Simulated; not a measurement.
# PrCu2B2, PBE +U: a self-consistent calculation at fixed positions

Program: an electronic-structure code (development build), plane waves with its own PAW datasets. The cell is a known structure type with other elements put in, at an estimated volume. It was generated, and needn't be a real material.

## Input

Lengths are in Å, energies in eV and positions fractional. Keys for the starting density, mixing and convergence are left out.

```yaml
crystal:
  lattice:
    - [0.0, 3.70257269, 0.0]
    - [3.70257269, 0.0, 0.0]
    - [1.85128634, 1.85128634, -5.11939713]
  atoms:
    - { symbol: Pr, position: [0.0, 0.0, 0.0], spin: 2.0 }
    - { symbol: Cu, position: [0.75, 0.25, 0.5], spin: 1.0 }
    - { symbol: Cu, position: [0.25, 0.75, 0.5], spin: 1.0 }
    - { symbol: B, position: [0.375, 0.375, 0.25] }
    - { symbol: B, position: [0.625, 0.625, 0.75] }
kpoints:
  mp_grid: { grid: [5, 5, 4], shift: [0.5, 0.5, 0.5] }
magnetization:
  spin_polarized: true
scf:
  occupations: { method: cold, width: 0.0246 }
hamiltonian:
  pseudopotentials: { kind: paw }
  xc: pbe
  hubbard:
    projectors: all-electron-ortho-atomic
    sites:
      - { species: Cu, l: d, u_eff: 5.97 }
      - { species: Pr, l: f, u_eff: 6.92 }
basis:
  ecutwfc: 420
```

## Result

- Free energy: -20493.5487 eV per cell, -4098.7097 eV per atom (its zero depends on the PAW datasets)
- Energy extrapolated to zero smearing: -20493.5487 eV per cell
- Valence electrons: 57
- k-points at the start of the run: 30
- Spin: collinear
- Total spin moment of the cell: about 2.2 μB

Electrons near each atom are the smooth valence density's integral over a sphere (radii in Å: Pr 1.40, Cu 1.40, B 1.15). The spheres may overlap, only waves up to 11 Å⁻¹ are summed, and the values aren't ionic charges. The spin moments are the program's own, from other spheres that don't overlap.

| Atom | Electrons | Spin moment, μB |
|---|---|---|
| Pr 1 | 10.45 | 2.00 |
| Cu 2 | 18.90 | 0.01 |
| Cu 3 | 18.90 | 0.01 |
| B 4 | 2.49 | 0.01 |
| B 5 | 2.49 | 0.01 |

Long-wave Fourier components of the smooth valence density, as its integral over the cell times exp(-iG·r), in electrons:

| h k l | d, Å | Re | Im |
|---|---|---|---|
| 0 0 1 | 5.119 | -25.0 | 0.00 |
| 0 1 0 | 3.482 | 4.38 | 0.00 |
| 0 1 1 | 3.482 | 4.37 | 0.00 |
| 1 0 0 | 3.482 | 4.38 | 0.00 |
| 1 0 1 | 3.482 | 4.37 | 0.00 |
| 1 1 1 | 2.618 | -20.8 | 0.00 |
| 1 -1 0 | 2.618 | -20.8 | 0.00 |
| 0 0 2 | 2.560 | 29.1 | 0.00 |
| 0 1 -1 | 2.510 | 5.44 | 0.00 |
| 1 0 -1 | 2.510 | 5.44 | 0.00 |
| 0 1 2 | 2.510 | 5.42 | 0.00 |
| 1 0 2 | 2.510 | 5.42 | 0.00 |
| 1 1 0 | 2.331 | 29.0 | 0.00 |
| 1 1 2 | 2.331 | 29.0 | 0.00 |

This state isn't known to be the ground state. An open f shell has many self-consistent states, and a run often ends in a higher one.
